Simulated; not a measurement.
# CaMg2Sb2, revPBE: a self-consistent calculation at fixed positions

Program: an electronic-structure code (development build), plane waves with its own PAW datasets. The cell is a known structure type with other elements put in, at an estimated volume, with no exact symmetry. It was generated, and needn't be a real material.

## Input

Lengths are in Å, energies in eV and positions fractional. Keys for the starting density, mixing and convergence are left out.

```yaml
crystal:
  lattice:
    - [4.67228061, 0.00032928, 0.04199443]
    - [-2.3358548, 3.99373643, -0.01636245]
    - [0.06830884, 0.00870548, 7.59569928]
  atoms:
    - { symbol: Ca, position: [0.982777, 0.988838, 0.001507] }
    - { symbol: Mg, position: [0.306036, 0.668412, 0.61877] }
    - { symbol: Mg, position: [0.638486, 0.345678, 0.384801] }
    - { symbol: Sb, position: [0.372939, 0.670877, 0.245643] }
    - { symbol: Sb, position: [0.665213, 0.346504, 0.778255] }
kpoints:
  mp_grid: { grid: [5, 5, 3], shift: [0.5, 0.5, 0.5] }
magnetization:
  spin_polarized: false
scf:
  occupations: { method: gaussian, width: 0.0141 }
  lower_state_search: "off"
hamiltonian:
  pseudopotentials: { kind: paw }
  xc: revpbe
basis:
  ecutwfc: 420
```

## Result

- Free energy: -18656.2488 eV per cell, -3731.2498 eV per atom (its zero depends on the PAW datasets)
- Energy extrapolated to zero smearing: -18656.2488 eV per cell
- Valence electrons: 60
- k-points at the start of the run: 38
- Spin: not polarised

Electrons near each atom are the smooth valence density's integral over a sphere (radii in Å: Ca 1.40, Mg 1.40, Sb 1.40). The spheres may overlap, only waves up to 11 Å⁻¹ are summed, and the values aren't ionic charges.

| Atom | Electrons |
|---|---|
| Ca 1 | 8.41 |
| Mg 2 | 8.87 |
| Mg 3 | 8.91 |
| Sb 4 | 13.30 |
| Sb 5 | 13.26 |

Long-wave Fourier components of the smooth valence density, as the integral over the cell of the density times exp(-iG·r), in electrons:

| h k l | d, Å | Re | Im |
|---|---|---|---|
| 0 0 1 | 7.595 | -2.09 | -0.13 |
| 1 0 0 | 4.033 | -14.3 | 0.99 |
| 1 -1 0 | 4.032 | -8.26 | -0.80 |
| 0 1 0 | 3.994 | -13.0 | 1.49 |
| 0 0 2 | 3.797 | -12.4 | 2.98 |
| 1 0 1 | 3.587 | 3.50 | 6.38 |
| 1 -1 1 | 3.583 | 20.8 | -3.16 |
| 1 -1 -1 | 3.541 | 0.52 | 3.34 |
| 0 1 1 | 3.538 | 19.6 | -1.54 |
| 1 0 -1 | 3.538 | 17.9 | -0.52 |
| 0 1 -1 | 3.532 | 2.55 | -0.35 |
| 1 0 2 | 2.788 | -0.08 | -3.36 |
| 1 -1 2 | 2.784 | 25.1 | 0.43 |
| 0 1 2 | 2.755 | 26.9 | -2.76 |

This state isn't known to be the ground state.
